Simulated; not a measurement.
# TlSr, PBE: a self-consistent calculation at fixed positions

Program: an electronic-structure code (development build), plane waves with its own PAW datasets. The cell is a crystal's, with a point defect. It was generated, and needn't be a real material.

## Input

Lengths are in Å, energies in eV and positions fractional. Keys for the starting density, mixing and convergence are left out.

```yaml
crystal:
  lattice:
    - [4.004443, 0.016578, -0.004752]
    - [0.016578, 4.044934, -0.010933]
    - [-0.004752, -0.010933, 4.063166]
  atoms:
    - { symbol: Tl, position: [0.002957, 0.088705, 0.987111] }
    - { symbol: Sr, position: [0.471399, 0.464117, 0.518275] }
kpoints:
  mp_grid: { grid: [5, 5, 5], shift: [0.0, 0.5, 0.5] }
magnetization:
  spin_polarized: false
scf:
  occupations: { method: fermi_dirac }
  lower_state_search: "off"
hamiltonian:
  pseudopotentials: { kind: paw }
  xc: pbe
basis:
  ecutwfc: 420
```

## Result

- Free energy: -14988.9543 eV per cell, -7494.4771 eV per atom (its zero depends on the PAW datasets)
- Energy extrapolated to zero smearing: -14988.9399 eV per cell
- Valence electrons: 23
- k-points at the start of the run: 63
- Spin: not polarised

Electrons near each atom are the smooth valence density's integral over a sphere (radii in Å: Tl 1.40, Sr 1.40). The spheres may overlap, only waves up to 11 Å⁻¹ are summed, and the values aren't ionic charges.

| Atom | Electrons |
|---|---|
| Tl 1 | 11.34 |
| Sr 2 | 8.06 |

Long-wave Fourier components of the smooth valence density, as its integral over the cell times exp(-iG·r), in electrons:

| h k l | d, Å | Re | Im |
|---|---|---|---|
| 0 0 1 | 4.063 | 2.86 | 1.44 |
| 0 1 0 | 4.045 | 1.65 | -6.15 |
| 1 0 0 | 4.004 | 2.96 | -1.26 |
| 0 1 -1 | 2.874 | 9.34 | -2.45 |
| 0 1 1 | 2.859 | 10.1 | -2.50 |
| 1 1 0 | 2.857 | 9.42 | -1.86 |
| 1 0 -1 | 2.855 | 10.6 | 0.60 |
| 1 0 1 | 2.849 | 10.7 | 0.68 |
| 1 -1 0 | 2.834 | 9.80 | 3.12 |
| 1 1 -1 | 2.343 | 0.99 | -4.66 |
| 1 1 1 | 2.331 | 1.14 | -3.26 |
| 1 -1 1 | 2.327 | 0.72 | 3.35 |
| 1 -1 -1 | 2.322 | 1.09 | 1.92 |
| 0 0 2 | 2.032 | 6.18 | 0.09 |

This state isn't known to be the ground state.
